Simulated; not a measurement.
# Cl4Mg2, a composed functional: a self-consistent calculation at fixed positions

Program: an electronic-structure code (development build), plane waves with its own PAW datasets. The cell is strained, with displaced atoms. It was generated, and needn't be a real material.

## Input

Lengths are in Å, energies in eV and positions fractional. Keys for the starting density, mixing and convergence are left out.

```yaml
crystal:
  lattice:
    - [5.235172, 3.15577, -0.138116]
    - [-1.750766, 3.165657, -0.007426]
    - [-0.106372, -0.075372, 5.905022]
  atoms:
    - { symbol: Cl, position: [0.095064, 0.413774, 0.237733] }
    - { symbol: Cl, position: [0.59839, 0.042944, 0.257405] }
    - { symbol: Cl, position: [0.293377, 0.957609, 0.817838] }
    - { symbol: Cl, position: [0.827843, 0.361519, 0.729902] }
    - { symbol: Mg, position: [0.011953, 0.027482, 0.018516] }
    - { symbol: Mg, position: [0.4969, 0.473836, 0.96799] }
kpoints:
  mp_grid: { grid: [2, 4, 2], shift: [0, 0, 0] }
magnetization:
  spin_polarized: false
scf:
  occupations: { method: fermi_dirac }
hamiltonian:
  pseudopotentials: { kind: paw }
  xc: { preset: r2scan0, exx: 0.232 }
total_charge: 1
basis:
  ecutwfc: 500
```

## Result

The hybrid ran on the mesh above. Its free energy and density were then corrected to a 3×5×3 mesh, by adding the change that an r2SCAN run showed between the two meshes.

- Free energy: -8197.9333 eV per cell, -1366.3222 eV per atom (its zero depends on the PAW datasets)
- Valence electrons: 47
- k-points at the start of the run: 12
- Spin: not polarised

Electrons near each atom are the smooth valence density's integral over a sphere (radii in Å: Cl 1.28, Mg 1.40). The spheres may overlap, only waves up to 11 Å⁻¹ are summed, and the values aren't ionic charges.

| Atom | Electrons |
|---|---|
| Cl 1 | 6.27 |
| Cl 2 | 6.06 |
| Cl 3 | 6.35 |
| Cl 4 | 6.12 |
| Mg 5 | 9.78 |
| Mg 6 | 9.04 |

Long-wave Fourier components of the smooth valence density, as its integral over the cell times exp(-iG·r), in electrons:

| h k l | d, Å | Re | Im |
|---|---|---|---|
| 1 0 0 | 6.104 | 1.29 | -1.27 |
| 0 0 1 | 5.901 | 19.0 | 0.19 |
| 1 0 -1 | 4.340 | -0.27 | -2.20 |
| 1 0 1 | 4.151 | -0.16 | -5.13 |
| 0 1 0 | 3.615 | 1.89 | -8.22 |
| 1 1 0 | 3.162 | 9.36 | -4.76 |
| 0 1 -1 | 3.086 | 2.42 | -0.27 |
| 0 1 1 | 3.079 | 0.60 | -3.61 |
| 1 -1 0 | 3.061 | 3.87 | 0.30 |
| 2 0 0 | 3.052 | 11.6 | -2.75 |
| 0 0 2 | 2.950 | 1.17 | 2.64 |
| 1 1 -1 | 2.817 | 4.98 | -8.52 |
| 2 0 -1 | 2.761 | 22.4 | 5.12 |
| 1 1 1 | 2.758 | 20.5 | 5.09 |

This state isn't known to be the ground state.
